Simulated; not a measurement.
# TeMo2Na2F6, PBE: a self-consistent calculation at fixed positions

Program: an electronic-structure code (development build), plane waves with its own PAW datasets. The cell is a known structure type with other elements put in, then strained and with its atoms displaced. It was generated, and needn't be a real material.

## Input

Lengths are in Å, energies in eV and positions fractional. Keys for the starting density, mixing and convergence are left out.

```yaml
crystal:
  lattice:
    - [3.013532, 4.396871, 0.008999]
    - [3.051868, -4.422086, 0.096005]
    - [2.441148, 0.043951, -5.696746]
  atoms:
    - { symbol: Te, position: [0.994341, 0.051685, 0.962866] }
    - { symbol: Mo, position: [0.677098, 0.444673, 0.023316] }
    - { symbol: Mo, position: [0.33357, 0.633475, 0.028171] }
    - { symbol: Na, position: [0.161605, 0.793885, 0.535938] }
    - { symbol: Na, position: [0.819463, 0.143189, 0.496074] }
    - { symbol: F, position: [0.359176, 0.009237, 0.856081] }
    - { symbol: F, position: [0.971685, 0.607344, 0.223787] }
    - { symbol: F, position: [0.659886, 0.015363, 0.223075] }
    - { symbol: F, position: [0.962639, 0.317629, 0.731038] }
    - { symbol: F, position: [0.817907, 0.82717, 0.792813] }
    - { symbol: F, position: [0.23962, 0.213326, 0.168307] }
kpoints:
  mp_grid: { grid: [4, 4, 3], shift: [0.5, 0.0, 0.5] }
magnetization:
  spin_polarized: false
scf:
  occupations: { method: fermi_dirac }
  lower_state_search: "off"
hamiltonian:
  pseudopotentials: { kind: paw }
  xc: pbe
basis:
  ecutwfc: 420
```

## Result

- Free energy: -24704.9819 eV per cell, -2245.9074 eV per atom (its zero depends on the PAW datasets)
- Energy extrapolated to zero smearing: -24704.8773 eV per cell
- Valence electrons: 104
- k-points at the start of the run: 24
- Spin: not polarised

Electrons near each atom are the smooth valence density's integral over a sphere (radii in Å: Te 1.40, Mo 1.40, Na 1.40, F 0.96). The spheres may overlap, only waves up to 11 Å⁻¹ are summed, and the values aren't ionic charges.

| Atom | Electrons |
|---|---|
| Te 1 | 14.83 |
| Mo 2 | 12.94 |
| Mo 3 | 13.07 |
| Na 4 | 8.33 |
| Na 5 | 8.56 |
| F 6 | 6.80 |
| F 7 | 6.77 |
| F 8 | 6.75 |
| F 9 | 6.83 |
| F 10 | 6.90 |
| F 11 | 6.82 |

Long-wave Fourier components of the smooth valence density, as its integral over the cell times exp(-iG·r), in electrons:

| h k l | d, Å | Re | Im |
|---|---|---|---|
| 0 0 1 | 5.737 | 30.6 | 0.22 |
| 0 1 0 | 4.770 | 10.2 | -1.53 |
| 1 0 0 | 4.704 | 17.3 | 3.64 |
| 1 0 1 | 4.413 | -7.66 | 4.06 |
| 1 -1 0 | 4.409 | -2.22 | 4.55 |
| 0 1 1 | 4.401 | -7.72 | 6.85 |
| 1 -1 1 | 3.529 | 16.0 | 1.32 |
| 1 -1 -1 | 3.464 | 18.2 | -4.92 |
| 0 1 -1 | 3.210 | -3.77 | -7.96 |
| 1 0 -1 | 3.166 | -5.52 | -9.53 |
| 1 1 1 | 3.011 | 12.1 | -4.21 |
| 1 0 2 | 2.908 | -5.05 | -4.59 |
| 0 1 2 | 2.886 | -2.25 | 13.8 |
| 0 0 2 | 2.869 | 10.6 | -4.59 |

This state isn't known to be the ground state.
